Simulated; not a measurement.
# O8Rb4Li2V2, revPBE: a self-consistent calculation at fixed positions

Program: an electronic-structure code (development build), plane waves with its own PAW datasets. The cell matches entry 1536669 of the Crystallography Open Database, at 1.015 times its volume per atom.

## Input

Lengths are in Å, energies in eV and positions fractional. Keys for the starting density, mixing and convergence are left out.

```yaml
crystal:
  lattice:
    - [5.908258, 0.0, 0.0]
    - [2.954129, -5.879616, 0.0]
    - [0.0, 0.0, -7.97248]
  atoms:
    - { symbol: O, position: [0.1191, 0.2896, 0.7183] }
    - { symbol: O, position: [0.8809, 0.7104, 0.2183] }
    - { symbol: O, position: [0.5913, 0.2896, 0.7183] }
    - { symbol: O, position: [0.4087, 0.7104, 0.2183] }
    - { symbol: Rb, position: [0.395, 0.21, 0.0512] }
    - { symbol: Rb, position: [0.605, 0.79, 0.5512] }
    - { symbol: O, position: [0.366, 0.268, 0.4113] }
    - { symbol: O, position: [0.634, 0.732, 0.9113] }
    - { symbol: Li, position: [0.8011, 0.3978, 0.8284] }
    - { symbol: Li, position: [0.1989, 0.6022, 0.3284] }
    - { symbol: O, position: [0.165, 0.67, 0.5764] }
    - { symbol: O, position: [0.835, 0.33, 0.0764] }
    - { symbol: Rb, position: [0.9383, 0.1234, 0.4068] }
    - { symbol: Rb, position: [0.0617, 0.8766, 0.9068] }
    - { symbol: V, position: [0.3095, 0.381, 0.6106] }
    - { symbol: V, position: [0.6905, 0.619, 0.1106] }
kpoints:
  mp_grid: { grid: [4, 3, 3], shift: [0.5, 0.0, 0.0] }
magnetization:
  spin_polarized: false
scf:
  occupations: { method: fermi_dirac }
  lower_state_search: "off"
hamiltonian:
  pseudopotentials: { kind: paw }
  xc: revpbe
basis:
  ecutwfc: 420
```

## Result

- Free energy: -23896.2185 eV per cell, -1493.5137 eV per atom (its zero depends on the PAW datasets)
- Energy extrapolated to zero smearing: -23896.2185 eV per cell
- Valence electrons: 116
- k-points at the start of the run: 12
- Spin: not polarised

Electrons near each atom are the smooth valence density's integral over a sphere (radii in Å: O 0.95, Rb 1.40, Li 1.40, V 1.40). The spheres may overlap, only waves up to 11 Å⁻¹ are summed, and the values aren't ionic charges.

| Atom | Electrons |
|---|---|
| O 1 | 5.71 |
| O 2 | 5.71 |
| O 3 | 5.71 |
| O 4 | 5.71 |
| Rb 5 | 7.48 |
| Rb 6 | 7.48 |
| O 7 | 5.70 |
| O 8 | 5.70 |
| Li 9 | 3.68 |
| Li 10 | 3.68 |
| O 11 | 5.71 |
| O 12 | 5.71 |
| Rb 13 | 7.48 |
| Rb 14 | 7.48 |
| V 15 | 14.77 |
| V 16 | 14.77 |

Long-wave Fourier components of the smooth valence density, as its integral over the cell times exp(-iG·r), in electrons:

| h k l | d, Å | Re | Im |
|---|---|---|---|
| 0 1 0 | 5.880 | -19.1 | 0.00 |
| 1 0 0 | 5.279 | -7.53 | 0.00 |
| 1 1 0 | 5.279 | -7.53 | 0.00 |
| 0 1 1 | 4.732 | 13.5 | 10.3 |
| 0 1 -1 | 4.732 | -13.5 | 10.3 |
| 1 0 1 | 4.402 | 9.92 | 21.1 |
| 1 0 -1 | 4.402 | -9.92 | 21.1 |
| 1 1 1 | 4.402 | -9.92 | -21.1 |
| 1 1 -1 | 4.402 | 9.92 | -21.1 |
| 0 0 2 | 3.986 | 5.61 | -19.1 |
| 0 1 2 | 3.299 | 5.17 | 19.4 |
| 0 1 -2 | 3.299 | 5.17 | -19.4 |
| 1 2 0 | 3.266 | 19.5 | 0.00 |
| 1 -1 0 | 3.266 | 19.5 | 0.00 |

This state isn't known to be the ground state.
